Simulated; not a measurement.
# BeNiO6Sr2, r2SCAN: a self-consistent calculation at fixed positions

Program: an electronic-structure code (development build), plane waves with its own PAW datasets. The cell is a known structure type with other elements put in, then strained and with its atoms displaced. It was generated, and needn't be a real material.

## Input

Lengths are in Å, energies in eV and positions fractional. Keys for the starting density, mixing and convergence are left out.

```yaml
crystal:
  lattice:
    - [0.009234, 5.326558, 0.002377]
    - [5.298794, 0.009234, -0.010548]
    - [2.661545, 2.666199, -3.812326]
  atoms:
    - { symbol: Be, position: [0.530417, 0.520712, 0.96804] }
    - { symbol: Ni, position: [0.053432, 0.005193, 0.999283] }
    - { symbol: O, position: [0.230447, 0.290956, 0.015034] }
    - { symbol: O, position: [0.282638, 0.773611, 0.00498] }
    - { symbol: O, position: [0.764971, 0.715466, 0.026925] }
    - { symbol: O, position: [0.709451, 0.246644, 0.998451] }
    - { symbol: O, position: [0.279619, 0.254404, 0.491235] }
    - { symbol: O, position: [0.735935, 0.774568, 0.488645] }
    - { symbol: Sr, position: [0.740041, 0.275862, 0.478731] }
    - { symbol: Sr, position: [0.251369, 0.763315, 0.497698] }
kpoints:
  mp_grid: { grid: [4, 4, 5], shift: [0.0, 0.5, 0.5] }
magnetization:
  spin_polarized: false
scf:
  occupations: { method: fermi_dirac }
  lower_state_search: "off"
hamiltonian:
  pseudopotentials: { kind: paw }
  xc: r2scan
basis:
  ecutwfc: 500
```

## Result

- Free energy: -16462.4150 eV per cell, -1646.2415 eV per atom (its zero depends on the PAW datasets)
- Energy extrapolated to zero smearing: -16462.2555 eV per cell
- Valence electrons: 76
- k-points at the start of the run: 40
- Spin: not polarised

Electrons near each atom are the smooth valence density's integral over a sphere (radii in Å: Be 1.31, Ni 1.38, O 0.95, Sr 1.40). The spheres may overlap, only waves up to 11 Å⁻¹ are summed, and the values aren't ionic charges.

| Atom | Electrons |
|---|---|
| Be 1 | 2.98 |
| Ni 2 | 18.71 |
| O 3 | 5.66 |
| O 4 | 5.71 |
| O 5 | 5.60 |
| O 6 | 5.59 |
| O 7 | 5.59 |
| O 8 | 5.64 |
| Sr 9 | 8.20 |
| Sr 10 | 8.13 |

Long-wave Fourier components of the smooth valence density, as its integral over the cell times exp(-iG·r), in electrons:

| h k l | d, Å | Re | Im |
|---|---|---|---|
| 1 0 0 | 4.367 | 10.3 | -4.77 |
| 1 0 1 | 4.363 | 15.2 | -5.04 |
| 0 1 1 | 4.358 | 12.5 | -0.24 |
| 0 1 0 | 4.342 | 12.9 | -0.39 |
| 0 0 1 | 3.808 | 13.5 | -2.73 |
| 1 1 1 | 3.763 | 12.1 | -4.89 |
| 1 -1 0 | 3.750 | 12.4 | -6.32 |
| 1 1 2 | 2.680 | 11.6 | -2.14 |
| 1 -1 -1 | 2.677 | 11.7 | -2.71 |
| 1 1 0 | 2.674 | 11.4 | -4.55 |
| 1 -1 1 | 2.667 | 11.5 | -4.16 |
| 2 0 1 | 2.663 | 10.6 | -6.62 |
| 0 2 1 | 2.649 | 13.4 | -0.65 |
| 0 1 2 | 2.293 | 12.0 | -0.07 |

This state isn't known to be the ground state.
